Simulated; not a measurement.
# O, a composed functional: a self-consistent calculation at fixed positions

Program: an electronic-structure code (development build), plane waves with its own PAW datasets. The system is an isolated atom, molecule or cluster in a periodic box.

## Input

Lengths are in Å, energies in eV and positions fractional. Keys for the starting density, mixing and convergence are left out.

```yaml
crystal:
  lattice:
    - [11.107954, 0.0, 0.0]
    - [0.0, 10.289021, 0.0]
    - [0.0, 0.0, 11.16458]
  atoms:
    - { symbol: O, position: [0.826389, 0.414641, 0.878117] }
kpoints:
  mp_grid: { grid: [1, 1, 1], shift: [0.0, 0.0, 0.0] }
magnetization:
  spin_polarized: false
scf:
  occupations: { method: fermi_dirac }
  lower_state_search: "off"
hamiltonian:
  pseudopotentials: { kind: paw }
  xc: { exchange: { b88: 0.41, rpbe: 0.59 }, correlation: pbe }
basis:
  ecutwfc: 420
```

## Result

- Free energy: -562.1346 eV per cell, -562.1346 eV per atom (its zero depends on the PAW datasets)
- Energy extrapolated to zero smearing: -561.9436 eV per cell
- Valence electrons: 6
- k-points at the start of the run: 1
- Spin: not polarised

Electrons near each atom are the smooth valence density's integral over a sphere (radii in Å: O 0.95). The spheres may overlap, only waves up to 11 Å⁻¹ are summed, and the values aren't ionic charges.

| Atom | Electrons |
|---|---|
| O 1 | 5.01 |

Long-wave Fourier components of the smooth valence density, as its integral over the cell times exp(-iG·r), in electrons:

| h k l | d, Å | Re | Im |
|---|---|---|---|
| 0 0 1 | 11.165 | 4.20 | 4.04 |
| 1 0 0 | 11.108 | 2.69 | 5.17 |
| 0 1 0 | 10.289 | -4.99 | -2.96 |
| 1 0 1 | 7.875 | -1.60 | 5.44 |
| 1 0 -1 | 7.875 | 5.37 | 1.81 |
| 0 1 1 | 7.566 | -1.50 | -5.44 |
| 0 1 -1 | 7.566 | -5.49 | 1.28 |
| 1 1 0 | 7.548 | 0.32 | -5.63 |
| 1 -1 0 | 7.548 | -4.79 | -2.97 |
| 1 1 1 | 6.253 | 4.02 | -3.73 |
| 1 1 -1 | 6.253 | -3.57 | -4.16 |
| 1 -1 1 | 6.253 | -1.36 | -5.31 |
| 1 -1 -1 | 6.253 | -5.36 | 1.15 |
| 0 0 2 | 5.582 | 0.21 | 5.36 |

This state isn't known to be the ground state.
